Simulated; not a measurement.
# Lu2Si2O4, PBEsol: a self-consistent calculation at fixed positions

Program: an electronic-structure code (development build), plane waves with its own PAW datasets. The cell is a known structure type with other elements put in, at an estimated volume. It was generated, and needn't be a real material.

## Input

Lengths are in Å, energies in eV and positions fractional. Keys for the starting density, mixing and convergence are left out.

```yaml
crystal:
  lattice:
    - [0.0, 4.96802, 0.0]
    - [4.96802, 0.0, 0.0]
    - [2.48401, 2.48401, -3.854505]
  atoms:
    - { symbol: Lu, position: [0.5, 0.5, 0.0] }
    - { symbol: Lu, position: [0.25, 0.75, 0.5] }
    - { symbol: Si, position: [0.0, 0.0, 0.0] }
    - { symbol: Si, position: [0.75, 0.25, 0.5] }
    - { symbol: O, position: [0.375, 0.2824, 0.75] }
    - { symbol: O, position: [0.7176, 0.125, 0.25] }
    - { symbol: O, position: [0.875, 0.9676, 0.75] }
    - { symbol: O, position: [0.0324, 0.625, 0.25] }
kpoints:
  mp_grid: { grid: [4, 4, 5], shift: [0.0, 0.0, 0.5] }
magnetization:
  spin_polarized: false
scf:
  occupations: { method: fermi_dirac, width: 0.0247 }
  lower_state_search: "off"
hamiltonian:
  pseudopotentials: { kind: paw }
  xc: pbesol
basis:
  ecutwfc: 420
```

## Result

- Free energy: -32708.6281 eV per cell, -4088.5785 eV per atom (its zero depends on the PAW datasets)
- Energy extrapolated to zero smearing: -32708.6208 eV per cell
- Valence electrons: 82
- k-points at the start of the run: 27
- Spin: not polarised

Electrons near each atom are the smooth valence density's integral over a sphere (radii in Å: Lu 1.40, Si 1.40, O 0.95). The spheres may overlap, only waves up to 11 Å⁻¹ are summed, and the values aren't ionic charges.

| Atom | Electrons |
|---|---|
| Lu 1 | 23.26 |
| Lu 2 | 23.26 |
| Si 3 | 5.49 |
| Si 4 | 5.49 |
| O 5 | 5.84 |
| O 6 | 5.84 |
| O 7 | 5.84 |
| O 8 | 5.84 |

Long-wave Fourier components of the smooth valence density, as its integral over the cell times exp(-iG·r), in electrons:

| h k l | d, Å | Re | Im |
|---|---|---|---|
| 0 1 0 | 4.176 | -14.3 | 14.3 |
| 0 1 1 | 4.176 | -14.3 | -14.3 |
| 1 0 0 | 4.176 | -14.3 | -14.3 |
| 1 0 1 | 4.176 | -14.3 | 14.3 |
| 1 1 0 | 2.596 | 32.5 | 13.1 |
| 1 1 2 | 2.596 | 32.5 | -13.1 |
| 1 -1 1 | 2.596 | 32.5 | 13.1 |
| 1 -1 -1 | 2.596 | 32.5 | -13.1 |
| 0 2 1 | 2.484 | 20.5 | 0.00 |
| 2 0 1 | 2.484 | 20.5 | 0.00 |
| 0 1 2 | 2.282 | -16.7 | 16.7 |
| 0 1 -1 | 2.282 | -16.7 | -16.7 |
| 1 0 2 | 2.282 | -16.7 | -16.7 |
| 1 0 -1 | 2.282 | -16.7 | 16.7 |

This state isn't known to be the ground state.
